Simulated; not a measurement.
# Se4TiZrS, LDA: a self-consistent calculation at fixed positions

Program: an electronic-structure code (development build), plane waves with its own PAW datasets. The cell is a crystal's, with a point defect. It was generated, and needn't be a real material.

## Input

Lengths are in Å, energies in eV and positions fractional. Keys for the starting density, mixing and convergence are left out.

```yaml
crystal:
  lattice:
    - [6.248211, -0.012774, -0.001774]
    - [-0.007683, 3.763879, -7.0e-05]
    - [-0.001803, -0.000118, 6.391203]
  atoms:
    - { symbol: Se, position: [0.220965, 0.957806, 0.368683] }
    - { symbol: Se, position: [0.729486, 0.035106, 0.700655] }
    - { symbol: Ti, position: [0.013252, 0.019285, 0.008701] }
    - { symbol: Se, position: [0.277816, 0.476783, 0.827374] }
    - { symbol: Se, position: [0.74912, 0.49045, 0.161479] }
    - { symbol: Zr, position: [0.025903, 0.506398, 0.535179] }
    - { symbol: S, position: [0.493699, 0.590939, 0.611374] }
kpoints:
  mp_grid: { grid: [3, 5, 3], shift: [0.5, 0.0, 0.0] }
magnetization:
  spin_polarized: false
scf:
  occupations: { method: methfessel_paxton, width: 0.0855 }
hamiltonian:
  pseudopotentials: { kind: paw }
  xc: lda
total_charge: -2
basis:
  ecutwfc: 420
```

## Result

- Free energy: -28911.5465 eV per cell, -4130.2209 eV per atom (its zero depends on the PAW datasets)
- Energy extrapolated to zero smearing: -28911.5471 eV per cell
- Valence electrons: 96
- k-points at the start of the run: 23
- Spin: not polarised

Electrons near each atom are the smooth valence density's integral over a sphere (radii in Å: Se 1.40, Ti 1.40, Zr 1.40, S 1.32). The spheres may overlap, only waves up to 11 Å⁻¹ are summed, and the values aren't ionic charges.

| Atom | Electrons |
|---|---|
| Se 1 | 15.48 |
| Se 2 | 15.34 |
| Ti 3 | 10.98 |
| Se 4 | 15.74 |
| Se 5 | 15.13 |
| Zr 6 | 10.51 |
| S 7 | 5.88 |

Long-wave Fourier components of the smooth valence density, as its integral over the cell times exp(-iG·r), in electrons:

| h k l | d, Å | Re | Im |
|---|---|---|---|
| 0 0 1 | 6.391 | -2.90 | 8.40 |
| 1 0 0 | 6.248 | 13.5 | -2.24 |
| 1 0 -1 | 4.469 | 0.97 | 13.1 |
| 1 0 1 | 4.467 | 3.11 | -0.05 |
| 0 1 0 | 3.764 | -2.49 | -0.84 |
| 0 1 -1 | 3.243 | -10.7 | -3.61 |
| 0 1 1 | 3.243 | -1.99 | -6.00 |
| 1 -1 0 | 3.230 | 1.78 | 1.49 |
| 1 1 0 | 3.218 | 10.9 | -0.67 |
| 0 0 2 | 3.196 | -7.69 | -2.49 |
| 2 0 0 | 3.124 | -26.9 | -6.13 |
| 1 -1 -1 | 2.883 | 50.3 | 1.56 |
| 1 -1 1 | 2.882 | -22.3 | 2.06 |
| 1 1 -1 | 2.875 | 42.7 | 4.01 |

This state isn't known to be the ground state.
